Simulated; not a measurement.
# Br4ZnAl2, r2SCAN with spin-orbit coupling: a self-consistent calculation at fixed positions

Program: an electronic-structure code (development build), plane waves with its own PAW datasets. The cell is a known structure type with other elements put in, at an estimated volume. It was generated, and needn't be a real material.

## Input

Lengths are in Å, energies in eV and positions fractional. Keys for the starting density, mixing and convergence are left out.

```yaml
crystal:
  lattice:
    - [0.0, 5.75839, 0.0]
    - [5.75839, 0.0, 0.0]
    - [2.879195, 2.879195, -5.84844]
  atoms:
    - { symbol: Br, position: [0.375, 0.375, 0.75] }
    - { symbol: Br, position: [0.625, 0.125, 0.25] }
    - { symbol: Br, position: [0.875, 0.875, 0.75] }
    - { symbol: Br, position: [0.125, 0.625, 0.25] }
    - { symbol: Zn, position: [0.0, 0.0, 0.0] }
    - { symbol: Al, position: [0.75, 0.25, 0.5] }
    - { symbol: Al, position: [0.5, 0.5, 0.0] }
kpoints:
  mp_grid: { grid: [4, 4, 3], shift: [0.5, 0.5, 0.0] }
magnetization:
  noncollinear: true
  spin_orbit: true
scf:
  occupations: { method: gaussian, width: 0.2467 }
hamiltonian:
  pseudopotentials: { kind: paw_fr }
  xc: r2scan
basis:
  ecutwfc: 500
```

## Result

- Free energy: -15561.0680 eV per cell, -2223.0097 eV per atom (its zero depends on the PAW datasets)
- Energy extrapolated to zero smearing: -15560.9924 eV per cell
- Valence electrons: 46
- k-points at the start of the run: 24
- Spin: spinor wavefunctions, with every site's spin moment under 0.01 μB

Electrons near each atom are the smooth valence density's integral over a sphere (radii in Å: Br 1.40, Zn 1.40, Al 1.40). The spheres may overlap, only waves up to 11 Å⁻¹ are summed, and the values aren't ionic charges.

| Atom | Electrons |
|---|---|
| Br 1 | 6.19 |
| Br 2 | 6.19 |
| Br 3 | 6.19 |
| Br 4 | 6.19 |
| Zn 5 | 11.21 |
| Al 6 | 2.06 |
| Al 7 | 2.06 |

Long-wave Fourier components of the smooth valence density, as its integral over the cell times exp(-iG·r), in electrons:

| h k l | d, Å | Re | Im |
|---|---|---|---|
| 0 0 1 | 5.848 | 10.6 | 0.00 |
| 0 1 0 | 5.166 | 8.73 | -1.61 |
| 0 1 1 | 5.166 | 8.72 | 1.61 |
| 1 0 0 | 5.166 | 8.72 | 1.61 |
| 1 0 1 | 5.166 | 8.73 | -1.62 |
| 1 1 1 | 4.072 | 9.61 | 0.00 |
| 1 -1 0 | 4.072 | 9.60 | 0.00 |
| 1 1 0 | 3.342 | 10.3 | 13.7 |
| 1 1 2 | 3.342 | 10.3 | -13.7 |
| 1 -1 1 | 3.342 | 10.3 | 13.7 |
| 1 -1 -1 | 3.342 | 10.3 | -13.7 |
| 0 1 2 | 3.228 | 8.10 | -0.60 |
| 0 1 -1 | 3.228 | 8.10 | 0.60 |
| 1 0 2 | 3.228 | 8.10 | 0.60 |

This state isn't known to be the ground state.
